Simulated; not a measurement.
# NdO6C3H3, r2SCAN: a self-consistent calculation at fixed positions

Program: an electronic-structure code (development build), plane waves with its own PAW datasets. The cell is strained, with displaced atoms. It was generated, and needn't be a real material.

## Input

Lengths are in Å, energies in eV and positions fractional. Keys for the starting density, mixing and convergence are left out.

```yaml
crystal:
  lattice:
    - [5.186426, 2.986409, 1.331709]
    - [-5.184295, 2.986455, 1.323274]
    - [0.001105, -5.968908, 1.318561]
  atoms:
    - { symbol: Nd, position: [0.769585, 0.789762, 0.781599] }
    - { symbol: O, position: [0.224288, 0.199048, 0.476356] }
    - { symbol: O, position: [0.49585, 0.224048, 0.225331] }
    - { symbol: O, position: [0.20723, 0.443684, 0.185388] }
    - { symbol: O, position: [0.903075, 0.510906, 0.933262] }
    - { symbol: O, position: [0.903506, 0.898067, 0.500807] }
    - { symbol: O, position: [0.564201, 0.944472, 0.957505] }
    - { symbol: C, position: [0.217036, 0.667634, 0.200532] }
    - { symbol: C, position: [0.19238, 0.188673, 0.627333] }
    - { symbol: C, position: [0.620904, 0.163548, 0.174039] }
    - { symbol: H, position: [0.394993, 0.926937, 0.409825] }
    - { symbol: H, position: [0.438903, 0.406341, 0.939207] }
    - { symbol: H, position: [0.936073, 0.402513, 0.409894] }
kpoints:
  mp_grid: { grid: [5, 5, 5], shift: [0.0, 0.0, 0.5] }
magnetization:
  spin_polarized: false
scf:
  occupations: { method: cold, width: 0.033 }
  lower_state_search: standard
hamiltonian:
  pseudopotentials: { kind: paw }
  xc: r2scan
basis:
  ecutwfc: 500
```

## Result

- Free energy: -11554.2962 eV per cell, -888.7920 eV per atom (its zero depends on the PAW datasets)
- Energy extrapolated to zero smearing: -11554.2951 eV per cell
- Valence electrons: 65
- k-points at the start of the run: 63
- Spin: not polarised

Electrons near each atom are the smooth valence density's integral over a sphere (radii in Å: Nd 1.40, O 0.95, C 1.06, H 0.66). The spheres may overlap, only waves up to 11 Å⁻¹ are summed, and the values aren't ionic charges.

| Atom | Electrons |
|---|---|
| Nd 1 | 11.46 |
| O 2 | 6.42 |
| O 3 | 6.33 |
| O 4 | 5.96 |
| O 5 | 5.93 |
| O 6 | 5.89 |
| O 7 | 6.21 |
| C 8 | 5.40 |
| C 9 | 6.35 |
| C 10 | 6.88 |
| H 11 | 1.07 |
| H 12 | 0.84 |
| H 13 | 0.87 |

Long-wave Fourier components of the smooth valence density, as the integral over the cell of the density times exp(-iG·r), in electrons:

| h k l | d, Å | Re | Im |
|---|---|---|---|
| 1 -1 0 | 5.185 | 8.91 | 0.51 |
| 0 1 -1 | 5.174 | 7.10 | -0.25 |
| 1 0 -1 | 5.174 | 7.85 | 1.42 |
| 1 0 0 | 3.637 | 0.82 | 2.40 |
| 0 1 0 | 3.633 | 3.72 | -1.31 |
| 0 0 1 | 3.629 | 3.27 | -2.25 |
| 1 -2 1 | 2.992 | -7.89 | 1.44 |
| 2 -1 -1 | 2.992 | -5.06 | 3.45 |
| 1 1 -2 | 2.985 | -9.17 | -3.58 |
| 1 -1 1 | 2.975 | -15.6 | 12.1 |
| 1 1 -1 | 2.975 | -14.1 | 9.65 |
| 1 -1 -1 | 2.971 | -14.2 | -7.50 |
| 2 -2 0 | 2.593 | 12.8 | 1.01 |
| 0 2 -2 | 2.587 | 15.4 | -0.33 |

This state isn't known to be the ground state. Spin polarisation was switched off, and a magnetic state may lie much lower.
